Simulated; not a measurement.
# Co2Ag2P10, r2SCAN: a self-consistent calculation at fixed positions

Program: an electronic-structure code (development build), plane waves with its own PAW datasets. The cell is a known structure type with other elements put in, then strained and with its atoms displaced. It was generated, and needn't be a real material.

## Input

Lengths are in Å, energies in eV and positions fractional. Keys for the starting density, mixing and convergence are left out.

```yaml
crystal:
  lattice:
    - [4.099226, 4.509205, 0.134329]
    - [3.947859, -4.364863, 0.128607]
    - [3.403478, 0.06036, -7.640518]
  atoms:
    - { symbol: Co, position: [0.997514, 0.025699, 0.990543] }
    - { symbol: Co, position: [0.001002, 0.999227, 0.489018] }
    - { symbol: Ag, position: [0.521942, 0.48792, 0.003301] }
    - { symbol: Ag, position: [0.507156, 0.509722, 0.503442] }
    - { symbol: P, position: [0.939722, 0.036965, 0.793855] }
    - { symbol: P, position: [0.008212, 0.956015, 0.264504] }
    - { symbol: P, position: [0.316212, 0.249272, 0.401257] }
    - { symbol: P, position: [0.696815, 0.713632, 0.117221] }
    - { symbol: P, position: [0.710989, 0.717308, 0.608704] }
    - { symbol: P, position: [0.30642, 0.280902, 0.867499] }
    - { symbol: P, position: [0.237052, 0.723836, 0.555831] }
    - { symbol: P, position: [0.283756, 0.795523, 0.952926] }
    - { symbol: P, position: [0.789858, 0.264551, 0.433554] }
    - { symbol: P, position: [0.761429, 0.22228, 0.074831] }
kpoints:
  mp_grid: { grid: [3, 3, 3], shift: [0.0, 0.5, 0.0] }
magnetization:
  spin_polarized: false
scf:
  occupations: { method: fermi_dirac }
  lower_state_search: "off"
hamiltonian:
  pseudopotentials: { kind: paw }
  xc: r2scan
basis:
  ecutwfc: 500
```

## Result

- Free energy: -33048.4156 eV per cell, -2360.6011 eV per atom (its zero depends on the PAW datasets)
- Energy extrapolated to zero smearing: -33048.2784 eV per cell
- Valence electrons: 122
- k-points at the start of the run: 14
- Spin: not polarised

Electrons near each atom are the smooth valence density's integral over a sphere (radii in Å: Co 1.39, Ag 1.40, P 1.39). The spheres may overlap, only waves up to 11 Å⁻¹ are summed, and the values aren't ionic charges.

| Atom | Electrons |
|---|---|
| Co 1 | 18.45 |
| Co 2 | 17.91 |
| Ag 3 | 18.52 |
| Ag 4 | 18.74 |
| P 5 | 5.42 |
| P 6 | 4.75 |
| P 7 | 4.46 |
| P 8 | 4.52 |
| P 9 | 4.65 |
| P 10 | 4.47 |
| P 11 | 4.36 |
| P 12 | 4.16 |
| P 13 | 4.32 |
| P 14 | 4.61 |

Long-wave Fourier components of the smooth valence density, as its integral over the cell times exp(-iG·r), in electrons:

| h k l | d, Å | Re | Im |
|---|---|---|---|
| 0 0 1 | 7.748 | 0.02 | -0.72 |
| 1 0 0 | 5.800 | 0.56 | 4.56 |
| 0 1 0 | 5.618 | 3.00 | -2.69 |
| 1 0 1 | 5.477 | 3.84 | 1.51 |
| 0 1 1 | 5.322 | -0.43 | -5.32 |
| 1 -1 0 | 4.435 | 64.8 | 0.09 |
| 1 0 -1 | 4.101 | -4.08 | 2.95 |
| 0 1 -1 | 4.037 | 3.87 | -3.69 |
| 1 1 1 | 3.999 | 0.58 | -3.34 |
| 0 0 2 | 3.874 | 61.0 | 3.77 |
| 1 -1 1 | 3.850 | -2.64 | 0.70 |
| 1 -1 -1 | 3.848 | 1.80 | -0.13 |
| 1 0 2 | 3.773 | 3.41 | 7.49 |
| 1 1 0 | 3.727 | 61.5 | -4.80 |

This state isn't known to be the ground state.
